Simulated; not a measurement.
# Cl2Ga2, PBE: a self-consistent calculation at fixed positions

Program: an electronic-structure code (development build), plane waves with its own PAW datasets. The cell is a known structure type with other elements put in, then strained and with its atoms displaced. It was generated, and needn't be a real material.

## Input

Lengths are in Å, energies in eV and positions fractional. Keys for the starting density, mixing and convergence are left out.

```yaml
crystal:
  lattice:
    - [3.542199, 0.057815, 0.121043]
    - [-1.72103, 3.05505, -0.129678]
    - [0.262592, -2.251228, 8.793743]
  atoms:
    - { symbol: Cl, position: [0.33563, 0.762302, 0.166558] }
    - { symbol: Cl, position: [0.695577, 0.293033, 0.850854] }
    - { symbol: Ga, position: [0.16306, 0.379224, 0.66297] }
    - { symbol: Ga, position: [0.761139, 0.619711, 0.353797] }
kpoints:
  mp_grid: { grid: [6, 6, 2], shift: [0.5, 0.0, 0.5] }
magnetization:
  spin_polarized: false
scf:
  occupations: { method: fermi_dirac }
  lower_state_search: "off"
hamiltonian:
  pseudopotentials: { kind: paw }
  xc: pbe
basis:
  ecutwfc: 420
```

## Result

- Free energy: -9727.1578 eV per cell, -2431.7895 eV per atom (its zero depends on the PAW datasets)
- Energy extrapolated to zero smearing: -9727.1550 eV per cell
- Valence electrons: 40
- k-points at the start of the run: 36
- Spin: not polarised

Electrons near each atom are the smooth valence density's integral over a sphere (radii in Å: Cl 1.28, Ga 1.40). The spheres may overlap, only waves up to 11 Å⁻¹ are summed, and the values aren't ionic charges.

| Atom | Electrons |
|---|---|
| Cl 1 | 6.18 |
| Cl 2 | 6.21 |
| Ga 3 | 11.77 |
| Ga 4 | 11.68 |

Long-wave Fourier components of the smooth valence density, as the integral over the cell of the density times exp(-iG·r), in electrons:

| h k l | d, Å | Re | Im |
|---|---|---|---|
| 0 0 1 | 8.725 | -6.73 | 0.34 |
| 0 0 2 | 4.363 | -11.5 | 1.23 |
| 1 0 0 | 3.105 | 2.28 | 1.62 |
| 0 1 -1 | 3.076 | -9.16 | 0.62 |
| 1 0 -1 | 3.003 | -12.8 | -5.09 |
| 1 -1 1 | 2.998 | -17.9 | -3.23 |
| 1 -1 0 | 2.973 | 1.69 | 1.38 |
| 0 1 0 | 2.968 | -13.7 | 0.08 |
| 0 0 3 | 2.909 | 10.4 | -1.62 |
| 1 0 1 | 2.853 | 4.26 | 2.98 |
| 0 1 -2 | 2.838 | 10.2 | 2.07 |
| 1 -1 2 | 2.714 | 16.6 | 1.33 |
| 1 -1 -1 | 2.661 | 2.93 | 1.72 |
| 1 0 -2 | 2.633 | 18.1 | 4.43 |

This state isn't known to be the ground state.
